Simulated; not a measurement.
# Co2Mn4O8, PBE +U: a self-consistent calculation at fixed positions

Program: an electronic-structure code (development build), plane waves with its own PAW datasets. The cell is a known structure type with other elements put in, at an estimated volume. It was generated, and needn't be a real material.

## Input

Lengths are in Å, energies in eV and positions fractional. Keys for the starting density, mixing and convergence are left out.

```yaml
crystal:
  lattice:
    - [0.0, 3.93623391, 3.93623391]
    - [3.93623391, 0.0, 3.93623391]
    - [3.93623391, 3.93623391, 0.0]
  atoms:
    - { symbol: Co, position: [0.125, 0.125, 0.125] }
    - { symbol: Co, position: [0.875, 0.875, 0.875] }
    - { symbol: Mn, position: [0.5, 0.5, 0.5] }
    - { symbol: Mn, position: [0.0, 0.5, 0.5] }
    - { symbol: Mn, position: [0.5, 0.5, 0.0] }
    - { symbol: Mn, position: [0.5, 0.0, 0.5] }
    - { symbol: O, position: [0.2639, 0.2639, 0.2639] }
    - { symbol: O, position: [0.2917, 0.7361, 0.7361] }
    - { symbol: O, position: [0.2639, 0.2639, 0.7083] }
    - { symbol: O, position: [0.7361, 0.2917, 0.7361] }
    - { symbol: O, position: [0.7083, 0.2639, 0.2639] }
    - { symbol: O, position: [0.7361, 0.7361, 0.7361] }
    - { symbol: O, position: [0.2639, 0.7083, 0.2639] }
    - { symbol: O, position: [0.7361, 0.7361, 0.2917] }
kpoints:
  mp_grid: { grid: [4, 4, 4], shift: [0.0, 0.0, 0.0] }
magnetization:
  spin_polarized: true
scf:
  occupations: { method: fermi_dirac }
hamiltonian:
  pseudopotentials: { kind: paw }
  xc: pbe
  hubbard:
    projectors: all-electron-ortho-atomic
    sites:
      - { species: Co, l: d, u_eff: 2.5 }
      - { species: Mn, l: d, u_eff: 3.75 }
basis:
  ecutwfc: 420
```

## Result

- Free energy: -30372.9165 eV per cell, -2169.4940 eV per atom (its zero depends on the PAW datasets)
- Energy extrapolated to zero smearing: -30372.9164 eV per cell
- Valence electrons: 142
- k-points at the start of the run: 36 (the crystal's symmetry wasn't imposed)
- Spin: collinear
- Total spin moment of the cell: about 0.0 μB

Electrons near each atom are the smooth valence density's integral over a sphere (radii in Å: Co 1.39, Mn 1.40, O 0.95). The spheres may overlap, only waves up to 11 Å⁻¹ are summed, and the values aren't ionic charges. The spin moments are the program's own, from other spheres that don't overlap.

| Atom | Electrons | Spin moment, μB |
|---|---|---|
| Co 1 | 17.26 | -2.27 |
| Co 2 | 17.26 | 2.27 |
| Mn 3 | 16.54 | -1.63 |
| Mn 4 | 16.53 | -1.63 |
| Mn 5 | 16.54 | 1.63 |
| Mn 6 | 16.54 | 1.63 |
| O 7 | 5.92 | -0.05 |
| O 8 | 5.92 | 0.04 |
| O 9 | 5.92 | -0.04 |
| O 10 | 5.92 | 0.05 |
| O 11 | 5.92 | -0.05 |
| O 12 | 5.92 | 0.04 |
| O 13 | 5.92 | -0.04 |
| O 14 | 5.92 | 0.05 |

Long-wave Fourier components of the smooth valence density, as its integral over the cell times exp(-iG·r), in electrons:

| h k l | d, Å | Re | Im |
|---|---|---|---|
| 0 1 0 | 4.545 | -9.85 | 0.00 |
| 1 0 0 | 4.545 | -9.85 | 0.00 |
| 0 0 1 | 4.545 | -9.85 | 0.00 |
| 1 1 1 | 4.545 | 9.85 | 0.00 |
| 1 -1 0 | 2.783 | 25.2 | 0.00 |
| 0 1 -1 | 2.783 | 25.2 | 0.00 |
| 1 0 -1 | 2.783 | 25.2 | 0.00 |
| 1 2 1 | 2.783 | -25.2 | 0.00 |
| 2 1 1 | 2.783 | -25.2 | 0.00 |
| 1 1 2 | 2.783 | -25.2 | 0.00 |
| 1 -1 1 | 2.374 | 31.6 | 0.00 |
| 1 -1 -1 | 2.374 | 31.6 | 0.00 |
| 0 1 2 | 2.374 | -31.6 | 0.00 |
| 0 2 1 | 2.374 | -31.6 | 0.00 |

This state isn't known to be the ground state.
